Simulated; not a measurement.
# HgSnCu2F4, PBEsol +U with spin-orbit coupling: a self-consistent calculation at fixed positions

Program: an electronic-structure code (development build), plane waves with its own PAW datasets. The cell is a known structure type with other elements put in, then strained and with its atoms displaced. It was generated, and needn't be a real material.

## Input

Lengths are in Å, energies in eV and positions fractional. Keys for the starting density, mixing and convergence are left out.

```yaml
crystal:
  lattice:
    - [0.244111, 5.082266, -0.124559]
    - [5.086721, 0.244111, -0.144028]
    - [2.805578, 2.784403, -4.889813]
  atoms:
    - { symbol: Hg, position: [0.017929, 0.015803, 0.984815] }
    - { symbol: Sn, position: [0.504737, 0.48118, 0.9883] }
    - { symbol: Cu, position: [0.272913, 0.762415, 0.479498], spin: 1, spin_axis: [0.44621, 0.44284, -0.77769] }
    - { symbol: Cu, position: [0.716151, 0.256146, 0.483658], spin: 1, spin_axis: [0.44621, 0.44284, -0.77769] }
    - { symbol: F, position: [0.621721, 0.597658, 0.290948] }
    - { symbol: F, position: [0.427104, 0.842036, 0.725971] }
    - { symbol: F, position: [0.138467, 0.124552, 0.256126] }
    - { symbol: F, position: [0.906007, 0.41349, 0.70201] }
kpoints:
  mp_grid: { grid: [4, 4, 4], shift: [0.5, 0.0, 0.0] }
magnetization:
  noncollinear: true
  spin_orbit: true
scf:
  occupations: { method: cold, width: 0.0262 }
hamiltonian:
  pseudopotentials: { kind: paw_fr }
  xc: pbesol
  hubbard:
    projectors: all-electron-ortho-atomic
    sites: [{ species: Cu, l: d, u_eff: 6.46 }]
basis:
  ecutwfc: 420
```

## Result

- Free energy: -36033.7564 eV per cell, -4504.2195 eV per atom (its zero depends on the PAW datasets)
- Energy extrapolated to zero smearing: -36033.7564 eV per cell
- Valence electrons: 100
- k-points at the start of the run: 64
- Spin: spinor wavefunctions, with every site's spin moment under 0.01 μB

Electrons near each atom are the smooth valence density's integral over a sphere (radii in Å: Hg 1.40, Sn 1.40, Cu 1.40, F 0.96). The spheres may overlap, only waves up to 11 Å⁻¹ are summed, and the values aren't ionic charges.

| Atom | Electrons |
|---|---|
| Hg 1 | 18.63 |
| Sn 2 | 12.40 |
| Cu 3 | 18.56 |
| Cu 4 | 18.89 |
| F 5 | 6.77 |
| F 6 | 6.76 |
| F 7 | 6.73 |
| F 8 | 6.71 |

Eigenvalues of the Hubbard occupation matrices (spin and orbital together):

- Cu 3 3d: 0.99 0.99 0.99 0.99 0.99 0.99 1.00 1.00 1.00 1.00
- Cu 4 3d: 0.97 0.97 0.99 0.99 0.99 0.99 1.00 1.00 1.00 1.00

Long-wave Fourier components of the smooth valence density, as its integral over the cell times exp(-iG·r), in electrons:

| h k l | d, Å | Re | Im |
|---|---|---|---|
| 0 0 1 | 4.746 | -11.2 | -1.79 |
| 0 1 1 | 4.572 | 4.74 | -3.84 |
| 1 0 1 | 4.553 | 10.1 | -1.62 |
| 1 0 0 | 4.383 | -1.40 | -1.40 |
| 0 1 0 | 4.370 | 3.47 | -1.66 |
| 1 1 1 | 3.760 | -7.11 | -2.65 |
| 1 -1 0 | 3.423 | -6.88 | -3.11 |
| 1 1 2 | 3.060 | 49.9 | 28.8 |
| 1 1 0 | 2.846 | 45.2 | -22.9 |
| 1 -1 -1 | 2.784 | 51.2 | 15.8 |
| 1 -1 1 | 2.769 | 43.6 | -13.4 |
| 0 1 2 | 2.751 | 3.62 | -1.84 |
| 1 0 2 | 2.740 | 0.28 | -2.99 |
| 1 0 -1 | 2.629 | 10.0 | -3.04 |

This state isn't known to be the ground state.
